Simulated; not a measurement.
# Ge, PBE: a self-consistent calculation at fixed positions

Program: an electronic-structure code (development build), plane waves with its own PAW datasets. The system is an isolated atom, molecule or cluster in a periodic box.

## Input

Lengths are in Å, energies in eV and positions fractional. Keys for the starting density, mixing and convergence are left out.

```yaml
crystal:
  lattice:
    - [5.522503, 0.0, 0.0]
    - [0.0, 8.571872, 0.0]
    - [0.0, 0.0, 5.917498]
  atoms:
    - { symbol: Ge, position: [0.150443, 0.020725, 0.493874] }
kpoints:
  mp_grid: { grid: [1, 1, 1], shift: [0.0, 0.0, 0.0] }
magnetization:
  spin_polarized: false
scf:
  occupations: { method: fermi_dirac }
  lower_state_search: "off"
hamiltonian:
  pseudopotentials: { kind: paw }
  xc: pbe
basis:
  ecutwfc: 420
```

## Result

- Free energy: -4290.7114 eV per cell, -4290.7114 eV per atom (its zero depends on the PAW datasets)
- Energy extrapolated to zero smearing: -4290.5351 eV per cell
- Valence electrons: 14
- k-points at the start of the run: 1
- Spin: not polarised

Electrons near each atom are the smooth valence density's integral over a sphere (radii in Å: Ge 1.40). The spheres may overlap, only waves up to 11 Å⁻¹ are summed, and the values aren't ionic charges.

| Atom | Electrons |
|---|---|
| Ge 1 | 12.32 |

Long-wave Fourier components of the smooth valence density, as its integral over the cell times exp(-iG·r), in electrons:

| h k l | d, Å | Re | Im |
|---|---|---|---|
| 0 1 0 | 8.572 | 12.9 | -1.69 |
| 0 0 1 | 5.918 | -12.4 | -0.48 |
| 1 0 0 | 5.522 | 7.18 | -9.94 |
| 0 1 1 | 4.870 | -11.7 | 1.07 |
| 0 1 -1 | 4.870 | -11.5 | 1.97 |
| 1 1 0 | 4.642 | 5.52 | -10.2 |
| 1 -1 0 | 4.642 | 7.97 | -8.45 |
| 0 2 0 | 4.286 | 10.7 | -2.84 |
| 1 0 1 | 4.037 | -6.85 | 8.75 |
| 1 0 -1 | 4.037 | -6.16 | 9.26 |
| 1 1 1 | 3.652 | -5.41 | 9.14 |
| 1 1 -1 | 3.652 | -4.69 | 9.53 |
| 1 -1 1 | 3.652 | -7.58 | 7.45 |
| 1 -1 -1 | 3.652 | -6.98 | 8.00 |

This state isn't known to be the ground state.
